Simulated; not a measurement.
# In2As2S2, Hartree-Fock: a self-consistent calculation at fixed positions

Program: an electronic-structure code (development build), plane waves with its own PAW datasets. The cell is a known structure type with other elements put in, at an estimated volume. It was generated, and needn't be a real material.

## Input

Lengths are in Å, energies in eV and positions fractional. Keys for the starting density, mixing and convergence are left out.

```yaml
crystal:
  lattice:
    - [5.123252, 0.0, 0.0]
    - [0.0, 6.157575, 0.0]
    - [-0.013091, 0.0, 3.749262]
  atoms:
    - { symbol: In, position: [0.24824, 0.0, 0.2448] }
    - { symbol: In, position: [0.75176, 0.5, 0.7552] }
    - { symbol: As, position: [0.04766, 0.37149, 0.25547] }
    - { symbol: As, position: [0.95234, 0.87149, 0.74453] }
    - { symbol: S, position: [0.44104, 0.62236, 0.24239] }
    - { symbol: S, position: [0.55896, 0.12236, 0.75761] }
kpoints:
  mp_grid: { grid: [2, 2, 3], shift: [0, 0, 0] }
magnetization:
  spin_polarized: false
scf:
  occupations: { method: fermi_dirac }
hamiltonian:
  pseudopotentials: { kind: paw }
  xc: hf
basis:
  ecutwfc: 420
```

## Result

The hybrid ran on the mesh above. Its free energy and density were then corrected to a 4×3×5 mesh, by adding the change that a PBE run showed between the two meshes.

- Free energy: -22487.2612 eV per cell, -3747.8769 eV per atom (its zero depends on the PAW datasets)
- Valence electrons: 68
- k-points at the start of the run: 8
- Spin: not polarised

Electrons near each atom are the smooth valence density's integral over a sphere (radii in Å: In 1.40, As 1.40, S 1.32). The spheres may overlap, only waves up to 11 Å⁻¹ are summed, and the values aren't ionic charges.

| Atom | Electrons |
|---|---|
| In 1 | 11.66 |
| In 2 | 11.66 |
| As 3 | 14.26 |
| As 4 | 14.26 |
| S 5 | 5.48 |
| S 6 | 5.48 |

Long-wave Fourier components of the smooth valence density, as its integral over the cell times exp(-iG·r), in electrons:

| h k l | d, Å | Re | Im |
|---|---|---|---|
| 1 0 0 | 5.123 | 16.4 | 0.00 |
| 1 1 0 | 3.938 | -3.22 | -11.7 |
| 1 -1 0 | 3.938 | 3.22 | -11.7 |
| 0 0 1 | 3.749 | 0.15 | 0.00 |
| 0 1 1 | 3.202 | -11.0 | 2.72 |
| 0 1 -1 | 3.202 | 11.0 | -2.72 |
| 0 2 0 | 3.079 | 14.7 | 15.0 |
| 1 0 -1 | 3.031 | 22.2 | 0.00 |
| 1 0 1 | 3.021 | -23.9 | 0.00 |
| 1 1 -1 | 2.719 | 15.9 | -9.74 |
| 1 -1 -1 | 2.719 | -15.9 | -9.74 |
| 1 1 1 | 2.712 | -15.4 | 8.68 |
| 1 -1 1 | 2.712 | 15.4 | 8.68 |
| 1 2 0 | 2.639 | -0.68 | 21.7 |

This state isn't known to be the ground state.
